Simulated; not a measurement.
# La6I6Ru2, r2SCAN: a self-consistent calculation at fixed positions

Program: an electronic-structure code (development build), plane waves with its own PAW datasets. The cell is strained, with displaced atoms. It was generated, and needn't be a real material.

## Input

Lengths are in Å, energies in eV and positions fractional. Keys for the starting density, mixing and convergence are left out.

```yaml
crystal:
  lattice:
    - [9.85652477, -0.1058746, -0.116557]
    - [-0.04925894, 4.35189823, 0.00316294]
    - [-0.94203674, 0.0175237, 12.9236064]
  atoms:
    - { symbol: La, position: [0.09708282, 0.2489562, 0.89224084] }
    - { symbol: La, position: [0.90093014, 0.74940149, 0.10686312] }
    - { symbol: La, position: [0.12363279, 0.24187975, 0.33725347] }
    - { symbol: La, position: [0.88373369, 0.74822155, 0.66202199] }
    - { symbol: La, position: [0.31583476, 0.75354901, 0.12557403] }
    - { symbol: La, position: [0.68379852, 0.24646175, 0.87931979] }
    - { symbol: I, position: [0.39209379, 0.75740806, 0.86011747] }
    - { symbol: I, position: [0.60348269, 0.2506933, 0.13741901] }
    - { symbol: I, position: [0.37551481, 0.73816924, 0.38358116] }
    - { symbol: I, position: [0.62436112, 0.2497325, 0.61873194] }
    - { symbol: I, position: [0.14093775, 0.25152731, 0.61631375] }
    - { symbol: I, position: [0.86005347, 0.75326399, 0.38441804] }
    - { symbol: Ru, position: [0.11412681, 0.24156843, 0.12638425] }
    - { symbol: Ru, position: [0.88657344, 0.75023269, 0.87279416] }
kpoints:
  mp_grid: { grid: [2, 4, 2], shift: [0.0, 0.0, 0.5] }
magnetization:
  spin_polarized: false
scf:
  occupations: { method: fermi_dirac, width: 0.0948 }
  lower_state_search: "off"
hamiltonian:
  pseudopotentials: { kind: paw }
  xc: r2scan
basis:
  ecutwfc: 500
```

## Result

- Free energy: -94555.1832 eV per cell, -6753.9417 eV per atom (its zero depends on the PAW datasets)
- Energy extrapolated to zero smearing: -94555.0822 eV per cell
- Valence electrons: 200
- k-points at the start of the run: 8
- Spin: not polarised

Electrons near each atom are the smooth valence density's integral over a sphere (radii in Å: La 1.40, I 1.40, Ru 1.40). The spheres may overlap, only waves up to 11 Å⁻¹ are summed, and the values aren't ionic charges.

| Atom | Electrons |
|---|---|
| La 1 | 8.18 |
| La 2 | 8.18 |
| La 3 | 8.21 |
| La 4 | 8.20 |
| La 5 | 8.18 |
| La 6 | 8.17 |
| I 7 | 15.12 |
| I 8 | 15.12 |
| I 9 | 15.13 |
| I 10 | 15.12 |
| I 11 | 15.12 |
| I 12 | 15.11 |
| Ru 13 | 15.24 |
| Ru 14 | 15.24 |

Long-wave Fourier components of the smooth valence density, as its integral over the cell times exp(-iG·r), in electrons:

| h k l | d, Å | Re | Im |
|---|---|---|---|
| 0 0 1 | 12.912 | 14.1 | 0.26 |
| 1 0 0 | 9.820 | 17.8 | -0.71 |
| 1 0 -1 | 8.155 | 15.2 | -0.04 |
| 1 0 1 | 7.516 | -12.5 | 0.69 |
| 0 0 2 | 6.456 | -3.14 | -0.16 |
| 1 0 -2 | 5.617 | -0.01 | 0.45 |
| 1 0 2 | 5.197 | 1.98 | 0.95 |
| 2 0 0 | 4.910 | 1.25 | 0.20 |
| 2 0 -1 | 4.724 | 6.43 | -0.58 |
| 2 0 1 | 4.466 | 7.33 | -0.10 |
| 0 1 0 | 4.351 | 1.00 | -0.03 |
| 0 0 3 | 4.304 | -11.8 | -0.66 |
| 0 1 1 | 4.125 | 3.97 | -0.32 |
| 0 1 -1 | 4.122 | -1.03 | -0.60 |

This state isn't known to be the ground state.
